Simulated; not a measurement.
# Ba2Ti2O6, r2SCAN: a self-consistent calculation at fixed positions

Program: an electronic-structure code (development build), plane waves with its own PAW datasets. The cell matches entry 9014668 of the Crystallography Open Database, at 0.971 times its volume per atom.

## Input

Lengths are in Å, energies in eV and positions fractional. Keys for the starting density, mixing and convergence are left out.

```yaml
crystal:
  lattice:
    - [3.96037589, 3.96037589, 0.0]
    - [0.0, 3.96037589, 3.98355104]
    - [3.96037589, 0.0, 3.98355104]
  atoms:
    - { symbol: Ba, position: [0.0, 0.0, 0.0] }
    - { symbol: Ba, position: [0.5, 0.5, 0.5] }
    - { symbol: Ti, position: [0.24895, 0.25105, 0.25105] }
    - { symbol: Ti, position: [0.74895, 0.75105, 0.75105] }
    - { symbol: O, position: [0.00765, 0.49235, 0.49235] }
    - { symbol: O, position: [0.50765, 0.99235, 0.99235] }
    - { symbol: O, position: [0.4935, 0.5065, 0.0065] }
    - { symbol: O, position: [0.9935, 0.0065, 0.5065] }
    - { symbol: O, position: [0.4935, 0.0065, 0.5065] }
    - { symbol: O, position: [0.9935, 0.5065, 0.0065] }
kpoints:
  mp_grid: { grid: [4, 4, 4], shift: [0.0, 0.5, 0.5] }
magnetization:
  spin_polarized: true
scf:
  occupations: { method: fermi_dirac }
hamiltonian:
  pseudopotentials: { kind: paw }
  xc: r2scan
basis:
  ecutwfc: 500
```

## Result

- Free energy: -20367.4455 eV per cell, -2036.7446 eV per atom (its zero depends on the PAW datasets)
- Energy extrapolated to zero smearing: -20367.4455 eV per cell
- Valence electrons: 80
- k-points at the start of the run: 11
- Spin: collinear, with every site's spin moment under 0.01 μB

Electrons near each atom are the smooth valence density's integral over a sphere (radii in Å: Ba 1.40, Ti 1.40, O 0.95). The spheres may overlap, only waves up to 11 Å⁻¹ are summed, and the values aren't ionic charges.

| Atom | Electrons |
|---|---|
| Ba 1 | 7.45 |
| Ba 2 | 7.45 |
| Ti 3 | 11.79 |
| Ti 4 | 11.79 |
| O 5 | 5.76 |
| O 6 | 5.76 |
| O 7 | 5.76 |
| O 8 | 5.76 |
| O 9 | 5.76 |
| O 10 | 5.76 |

Long-wave Fourier components of the smooth valence density, as its integral over the cell times exp(-iG·r), in electrons:

| h k l | d, Å | Re | Im |
|---|---|---|---|
| 0 1 1 | 3.984 | -17.0 | 2.96 |
| 1 1 0 | 3.960 | -17.0 | 0.00 |
| 1 0 1 | 3.960 | -17.0 | 0.00 |
| 1 -1 0 | 2.809 | 10.9 | 1.04 |
| 1 2 1 | 2.809 | 10.9 | -1.04 |
| 1 0 -1 | 2.809 | 10.9 | 1.04 |
| 1 1 2 | 2.809 | 10.9 | -1.04 |
| 0 1 -1 | 2.800 | 10.8 | 0.00 |
| 2 1 1 | 2.800 | 10.8 | 0.00 |
| 0 2 0 | 2.291 | 14.0 | -0.32 |
| 2 0 0 | 2.291 | 14.0 | 0.32 |
| 0 0 2 | 2.291 | 14.0 | -0.32 |
| 2 2 2 | 2.291 | 14.0 | -0.32 |
| 0 2 2 | 1.992 | 29.2 | -1.05 |

This state isn't known to be the ground state.
